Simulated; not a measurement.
# La2Ga4, a composed functional: a self-consistent calculation at fixed positions

Program: an electronic-structure code (development build), plane waves with its own PAW datasets. The cell is a known structure type with other elements put in, then strained and with its atoms displaced. It was generated, and needn't be a real material.

## Input

Lengths are in Å, energies in eV and positions fractional. Keys for the starting density, mixing and convergence are left out.

```yaml
crystal:
  lattice:
    - [-0.000951, 4.131999, -0.006235]
    - [4.134656, -0.000951, -0.000519]
    - [2.06775, 2.076315, -7.166778]
  atoms:
    - { symbol: La, position: [0.993815, 0.010091, 0.995927] }
    - { symbol: La, position: [0.736665, 0.252555, 0.500447] }
    - { symbol: Ga, position: [0.416024, 0.405872, 0.173354] }
    - { symbol: Ga, position: [0.160262, 0.66656, 0.665643] }
    - { symbol: Ga, position: [0.338701, 0.855582, 0.335278] }
    - { symbol: Ga, position: [0.594007, 0.570364, 0.839625] }
kpoints:
  mp_grid: { grid: [3, 3, 2], shift: [0, 0, 0] }
magnetization:
  spin_polarized: false
scf:
  occupations: { method: fermi_dirac }
hamiltonian:
  pseudopotentials: { kind: paw }
  xc:
    exchange: pbe
    correlation: pbe
    exx: [{ coeff: 0.241, omega: 0.877 }, { coeff: 0.122 }]
basis:
  ecutwfc: 420
```

## Result

The hybrid ran on the mesh above. Its free energy and density were then corrected to a 5×5×3 mesh, by adding the change that a PBE run showed between the two meshes.

- Free energy: -27644.1339 eV per cell, -4607.3556 eV per atom (its zero depends on the PAW datasets)
- Valence electrons: 74
- k-points at the start of the run: 10
- Spin: not polarised

Electrons near each atom are the smooth valence density's integral over a sphere (radii in Å: La 1.40, Ga 1.40). The spheres may overlap, only waves up to 11 Å⁻¹ are summed, and the values aren't ionic charges.

| Atom | Electrons |
|---|---|
| La 1 | 8.38 |
| La 2 | 8.40 |
| Ga 3 | 12.44 |
| Ga 4 | 12.41 |
| Ga 5 | 12.46 |
| Ga 6 | 12.41 |

Long-wave Fourier components of the smooth valence density, as its integral over the cell times exp(-iG·r), in electrons:

| h k l | d, Å | Re | Im |
|---|---|---|---|
| 0 0 1 | 7.163 | -0.23 | -0.20 |
| 1 0 1 | 3.973 | -11.9 | 14.3 |
| 0 1 1 | 3.973 | -13.3 | -13.7 |
| 0 1 0 | 3.972 | -11.0 | 9.50 |
| 1 0 0 | 3.967 | -12.1 | -10.9 |
| 0 0 2 | 3.582 | -9.30 | 1.12 |
| 1 0 2 | 3.129 | 3.23 | 3.59 |
| 0 1 2 | 3.126 | 4.41 | -2.58 |
| 0 1 -1 | 3.126 | 4.21 | 4.96 |
| 1 0 -1 | 3.120 | 5.24 | -4.63 |
| 1 -1 0 | 2.923 | -0.07 | -3.20 |
| 1 1 1 | 2.922 | 0.17 | 1.05 |
| 1 -1 1 | 2.708 | 23.7 | -0.06 |
| 1 1 2 | 2.708 | 25.8 | -0.82 |

This state isn't known to be the ground state.
